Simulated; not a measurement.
# HfGa3, HSE06: a self-consistent calculation at fixed positions

Program: an electronic-structure code (development build), plane waves with its own PAW datasets. The cell is strained, with displaced atoms. It was generated, and needn't be a real material.

## Input

Lengths are in Å, energies in eV and positions fractional. Keys for the starting density, mixing and convergence are left out.

```yaml
crystal:
  lattice:
    - [-0.00607, 3.988493, -0.000823]
    - [3.97972, -0.00607, -0.005797]
    - [1.99357, 1.992169, -4.630884]
  atoms:
    - { symbol: Hf, position: [0.018729, 0.026294, 0.954008] }
    - { symbol: Ga, position: [0.448567, 0.483222, 0.032832] }
    - { symbol: Ga, position: [0.742746, 0.222451, 0.500022] }
    - { symbol: Ga, position: [0.217163, 0.774409, 0.497183] }
kpoints:
  mp_grid: { grid: [3, 3, 3], shift: [0, 0, 0] }
magnetization:
  spin_polarized: false
scf:
  occupations: { method: fermi_dirac, width: 0.1315 }
hamiltonian:
  pseudopotentials: { kind: paw }
  xc: hse06
basis:
  ecutwfc: 420
```

## Result

The hybrid ran on the mesh above. Its free energy and density were then corrected to a 5×5×4 mesh, by adding the change that a PBE run showed between the two meshes.

- Free energy: -27073.3965 eV per cell, -6768.3491 eV per atom (its zero depends on the PAW datasets)
- Valence electrons: 65
- k-points at the start of the run: 14
- Spin: not polarised

Electrons near each atom are the smooth valence density's integral over a sphere (radii in Å: Hf 1.40, Ga 1.40). The spheres may overlap, only waves up to 11 Å⁻¹ are summed, and the values aren't ionic charges.

| Atom | Electrons |
|---|---|
| Hf 1 | 23.88 |
| Ga 2 | 12.09 |
| Ga 3 | 12.02 |
| Ga 4 | 12.02 |

Long-wave Fourier components of the smooth valence density, as its integral over the cell times exp(-iG·r), in electrons:

| h k l | d, Å | Re | Im |
|---|---|---|---|
| 0 0 1 | 4.628 | 9.43 | 3.73 |
| 1 0 1 | 3.663 | 7.45 | 1.89 |
| 1 0 0 | 3.662 | 11.4 | -5.28 |
| 0 1 1 | 3.660 | 6.26 | 3.35 |
| 0 1 0 | 3.652 | 12.5 | -4.22 |
| 1 -1 0 | 2.821 | 8.22 | 0.70 |
| 1 1 1 | 2.813 | 7.79 | -0.50 |
| 0 1 2 | 2.442 | 8.17 | 8.41 |
| 1 0 2 | 2.441 | 6.76 | 7.48 |
| 1 0 -1 | 2.440 | 5.47 | -10.0 |
| 0 1 -1 | 2.435 | 2.84 | -8.92 |
| 1 -1 -1 | 2.411 | 36.7 | 1.44 |
| 1 -1 1 | 2.407 | 36.9 | 6.81 |
| 1 1 2 | 2.406 | 37.4 | 6.77 |

This state isn't known to be the ground state.
